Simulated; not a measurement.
# Au4Hf2Se6, a composed functional: a self-consistent calculation at fixed positions

Program: an electronic-structure code (development build), plane waves with its own PAW datasets. The cell is a known structure type with other elements put in, then strained and with its atoms displaced. It was generated, and needn't be a real material.

## Input

Lengths are in Å, energies in eV and positions fractional. Keys for the starting density, mixing and convergence are left out.

```yaml
crystal:
  lattice:
    - [7.596597, -0.048441, 0.002697]
    - [-0.023056, 3.674275, -0.048386]
    - [-1.27704, -0.123149, 9.969878]
  atoms:
    - { symbol: Au, position: [0.076145, 0.238874, 0.666051] }
    - { symbol: Au, position: [0.941636, 0.738437, 0.331064] }
    - { symbol: Au, position: [0.746682, 0.231456, 0.998703] }
    - { symbol: Au, position: [0.248884, 0.744604, 0.990125] }
    - { symbol: Hf, position: [0.41864, 0.269412, 0.340186] }
    - { symbol: Hf, position: [0.594017, 0.781307, 0.658335] }
    - { symbol: Se, position: [0.125354, 0.247148, 0.208873] }
    - { symbol: Se, position: [0.859251, 0.769369, 0.81457] }
    - { symbol: Se, position: [0.454723, 0.212127, 0.77604] }
    - { symbol: Se, position: [0.559287, 0.779274, 0.216125] }
    - { symbol: Se, position: [0.687676, 0.274499, 0.505914] }
    - { symbol: Se, position: [0.299063, 0.770428, 0.485794] }
kpoints:
  mp_grid: { grid: [3, 5, 2], shift: [0.0, 0.0, 0.5] }
magnetization:
  spin_polarized: false
scf:
  occupations: { method: fermi_dirac }
  lower_state_search: "off"
hamiltonian:
  pseudopotentials: { kind: paw }
  xc: { exchange: rpw86, correlation: vwn5 }
basis:
  ecutwfc: 420
```

## Result

- Free energy: -118295.0116 eV per cell, -9857.9176 eV per atom (its zero depends on the PAW datasets)
- Energy extrapolated to zero smearing: -118294.9431 eV per cell
- Valence electrons: 224
- k-points at the start of the run: 15
- Spin: not polarised

Electrons near each atom are the smooth valence density's integral over a sphere (radii in Å: Au 1.40, Hf 1.40, Se 1.40). The spheres may overlap, only waves up to 11 Å⁻¹ are summed, and the values aren't ionic charges.

| Atom | Electrons |
|---|---|
| Au 1 | 17.62 |
| Au 2 | 17.69 |
| Au 3 | 17.62 |
| Au 4 | 17.58 |
| Hf 5 | 24.35 |
| Hf 6 | 24.43 |
| Se 7 | 15.12 |
| Se 8 | 15.13 |
| Se 9 | 15.33 |
| Se 10 | 15.22 |
| Se 11 | 15.43 |
| Se 12 | 15.32 |

Long-wave Fourier components of the smooth valence density, as its integral over the cell times exp(-iG·r), in electrons:

| h k l | d, Å | Re | Im |
|---|---|---|---|
| 0 0 1 | 9.968 | -23.5 | -0.40 |
| 1 0 0 | 7.535 | -27.7 | 1.59 |
| 1 0 -1 | 6.415 | 37.5 | 4.34 |
| 1 0 1 | 5.674 | -3.21 | 0.96 |
| 0 0 2 | 4.984 | -22.5 | 5.05 |
| 1 0 -2 | 4.423 | -4.22 | -1.53 |
| 1 0 2 | 3.933 | 6.46 | 1.96 |
| 2 0 0 | 3.767 | 6.62 | -7.82 |
| 2 0 -1 | 3.682 | -34.7 | 9.41 |
| 0 1 0 | 3.673 | 9.09 | -0.06 |
| 0 1 -1 | 3.476 | 9.43 | -5.78 |
| 0 1 1 | 3.417 | -5.14 | 10.6 |
| 2 0 1 | 3.385 | -13.2 | -1.64 |
| 0 0 3 | 3.323 | 33.3 | 5.41 |

This state isn't known to be the ground state.
